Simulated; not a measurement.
# Bi2K, PBE: a self-consistent calculation at fixed positions

Program: an electronic-structure code (development build), plane waves with its own PAW datasets. The cell is a crystal's, with a point defect. It was generated, and needn't be a real material.

## Input

Lengths are in Å, energies in eV and positions fractional. Keys for the starting density, mixing and convergence are left out.

```yaml
crystal:
  lattice:
    - [2.622979, 4.555268, 0.017966]
    - [-2.614889, 4.550598, 0.049896]
    - [-0.051474, 0.063162, 8.616707]
  atoms:
    - { symbol: Bi, position: [0.323681, 0.337129, 0.349145] }
    - { symbol: Bi, position: [0.665744, 0.600111, 0.906874] }
    - { symbol: K, position: [0.634786, 0.640406, 0.461146] }
kpoints:
  mp_grid: { grid: [4, 4, 2], shift: [0.0, 0.0, 0.0] }
magnetization:
  spin_polarized: false
scf:
  occupations: { method: fermi_dirac }
  lower_state_search: "off"
hamiltonian:
  pseudopotentials: { kind: paw }
  xc: pbe
basis:
  ecutwfc: 420
```

## Result

- Free energy: -26327.0212 eV per cell, -8775.6737 eV per atom (its zero depends on the PAW datasets)
- Energy extrapolated to zero smearing: -26326.8858 eV per cell
- Valence electrons: 39
- k-points at the start of the run: 20
- Spin: not polarised

Electrons near each atom are the smooth valence density's integral over a sphere (radii in Å: Bi 1.40, K 1.40). The spheres may overlap, only waves up to 11 Å⁻¹ are summed, and the values aren't ionic charges.

| Atom | Electrons |
|---|---|
| Bi 1 | 12.76 |
| Bi 2 | 12.59 |
| K 3 | 7.89 |

Long-wave Fourier components of the smooth valence density, as the integral over the cell of the density times exp(-iG·r), in electrons:

| h k l | d, Å | Re | Im |
|---|---|---|---|
| 0 0 1 | 8.616 | -4.45 | -5.61 |
| 1 1 0 | 4.553 | -7.95 | -8.04 |
| 1 0 0 | 4.544 | -14.8 | 4.52 |
| 0 1 0 | 4.536 | -18.7 | 2.12 |
| 0 0 2 | 4.308 | 6.36 | 22.9 |
| 1 1 1 | 4.050 | 14.4 | -3.45 |
| 0 1 1 | 4.044 | -9.05 | 6.11 |
| 1 0 -1 | 4.024 | 13.5 | 6.21 |
| 1 0 1 | 4.014 | -8.63 | 9.87 |
| 1 1 -1 | 4.001 | -7.75 | -11.4 |
| 0 1 -1 | 3.985 | 9.21 | 4.59 |
| 1 1 2 | 3.152 | 3.59 | -15.3 |
| 0 1 2 | 3.152 | -3.82 | -4.05 |
| 1 0 -2 | 3.131 | -2.18 | 17.4 |

This state isn't known to be the ground state.
